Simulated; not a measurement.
# Ca2Cd2Sn2, r2SCAN: a self-consistent calculation at fixed positions

Program: an electronic-structure code (development build), plane waves with its own PAW datasets. The cell is a known structure type with other elements put in, at an estimated volume. It was generated, and needn't be a real material.

## Input

Lengths are in Å, energies in eV and positions fractional. Keys for the starting density, mixing and convergence are left out.

```yaml
crystal:
  lattice:
    - [4.852093, 0.0, 0.0]
    - [-2.426047, 4.202038, 0.0]
    - [0.0, 0.0, 7.95097]
  atoms:
    - { symbol: Ca, position: [0.0, 0.0, 0.247] }
    - { symbol: Ca, position: [0.0, 0.0, 0.747] }
    - { symbol: Cd, position: [0.3333, 0.6667, 0.0518] }
    - { symbol: Cd, position: [0.6666, 0.3333, 0.5518] }
    - { symbol: Sn, position: [0.3333, 0.6667, 0.467] }
    - { symbol: Sn, position: [0.6666, 0.3333, 0.967] }
kpoints:
  mp_grid: { grid: [4, 4, 3], shift: [0.0, 0.0, 0.0] }
magnetization:
  spin_polarized: false
scf:
  occupations: { method: fermi_dirac, width: 0.0311 }
  lower_state_search: "off"
hamiltonian:
  pseudopotentials: { kind: paw }
  xc: r2scan
basis:
  ecutwfc: 500
```

## Result

- Free energy: -32260.4151 eV per cell, -5376.7359 eV per atom (its zero depends on the PAW datasets)
- Energy extrapolated to zero smearing: -32260.4149 eV per cell
- Valence electrons: 88
- k-points at the start of the run: 17
- Spin: not polarised

Electrons near each atom are the smooth valence density's integral over a sphere (radii in Å: Ca 1.40, Cd 1.40, Sn 1.40). The spheres may overlap, only waves up to 11 Å⁻¹ are summed, and the values aren't ionic charges.

| Atom | Electrons |
|---|---|
| Ca 1 | 8.38 |
| Ca 2 | 8.38 |
| Cd 3 | 18.80 |
| Cd 4 | 18.80 |
| Sn 5 | 12.33 |
| Sn 6 | 12.33 |

Long-wave Fourier components of the smooth valence density, as the integral over the cell of the density times exp(-iG·r), in electrons:

| h k l | d, Å | Re | Im |
|---|---|---|---|
| 0 1 0 | 4.202 | -12.5 | 0.00 |
| 1 0 0 | 4.202 | -12.5 | -0.01 |
| 1 -1 0 | 4.202 | -12.5 | -0.01 |
| 0 0 2 | 3.975 | 29.8 | -11.5 |
| 0 1 1 | 3.715 | 11.9 | 8.64 |
| 0 1 -1 | 3.715 | -11.9 | 8.64 |
| 1 0 1 | 3.715 | -11.9 | -8.64 |
| 1 0 -1 | 3.715 | 11.9 | -8.63 |
| 1 -1 1 | 3.715 | 11.9 | 8.64 |
| 1 -1 -1 | 3.715 | -11.9 | 8.63 |
| 0 1 2 | 2.888 | -28.4 | 4.34 |
| 0 1 -2 | 2.888 | -28.4 | -4.34 |
| 1 0 2 | 2.888 | -28.4 | 4.34 |
| 1 0 -2 | 2.888 | -28.4 | -4.35 |

This state isn't known to be the ground state.
